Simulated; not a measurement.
# SmBPd3, r2SCAN: a self-consistent calculation at fixed positions

Program: an electronic-structure code (development build), plane waves with its own PAW datasets. The cell matches entry 1511297 of the Crystallography Open Database, at 1.034 times its volume per atom.

## Input

Lengths are in Å, energies in eV and positions fractional. Keys for the starting density, mixing and convergence are left out.

```yaml
crystal:
  lattice:
    - [4.202153, 0.0, 0.0]
    - [0.0, 4.202153, 0.0]
    - [0.0, 0.0, 4.202153]
  atoms:
    - { symbol: Sm, position: [0.0, 0.0, 0.0] }
    - { symbol: B, position: [0.5, 0.5, 0.5] }
    - { symbol: Pd, position: [0.0, 0.5, 0.5] }
    - { symbol: Pd, position: [0.5, 0.0, 0.5] }
    - { symbol: Pd, position: [0.5, 0.5, 0.0] }
kpoints:
  mp_grid: { grid: [4, 4, 4], shift: [0.5, 0.5, 0.5] }
magnetization:
  spin_polarized: false
scf:
  occupations: { method: fermi_dirac }
  lower_state_search: standard
hamiltonian:
  pseudopotentials: { kind: paw }
  xc: r2scan
basis:
  ecutwfc: 500
```

## Result

- Free energy: -29369.5587 eV per cell, -5873.9117 eV per atom (its zero depends on the PAW datasets)
- Energy extrapolated to zero smearing: -29369.4488 eV per cell
- Valence electrons: 73
- k-points at the start of the run: 32 (the crystal's symmetry wasn't imposed)
- Spin: not polarised

Electrons near each atom are the smooth valence density's integral over a sphere (radii in Å: Sm 1.40, B 1.15, Pd 1.40). The spheres may overlap, only waves up to 11 Å⁻¹ are summed, and the values aren't ionic charges.

| Atom | Electrons |
|---|---|
| Sm 1 | 13.83 |
| B 2 | 3.30 |
| Pd 3 | 17.64 |
| Pd 4 | 17.64 |
| Pd 5 | 17.64 |

Long-wave Fourier components of the smooth valence density, as its integral over the cell times exp(-iG·r), in electrons:

| h k l | d, Å | Re | Im |
|---|---|---|---|
| 0 0 1 | 4.202 | -5.00 | 0.00 |
| 0 1 0 | 4.202 | -5.00 | 0.00 |
| 1 0 0 | 4.202 | -5.00 | 0.00 |
| 0 1 1 | 2.971 | -1.67 | 0.00 |
| 0 1 -1 | 2.971 | -1.67 | 0.00 |
| 1 0 1 | 2.971 | -1.67 | 0.00 |
| 1 0 -1 | 2.971 | -1.67 | 0.00 |
| 1 1 0 | 2.971 | -1.67 | 0.00 |
| 1 -1 0 | 2.971 | -1.67 | 0.00 |
| 1 1 1 | 2.426 | 34.5 | 0.00 |
| 1 1 -1 | 2.426 | 34.5 | 0.00 |
| 1 -1 1 | 2.426 | 34.5 | 0.00 |
| 1 -1 -1 | 2.426 | 34.5 | 0.00 |
| 0 0 2 | 2.101 | 29.9 | 0.00 |

This state isn't known to be the ground state.
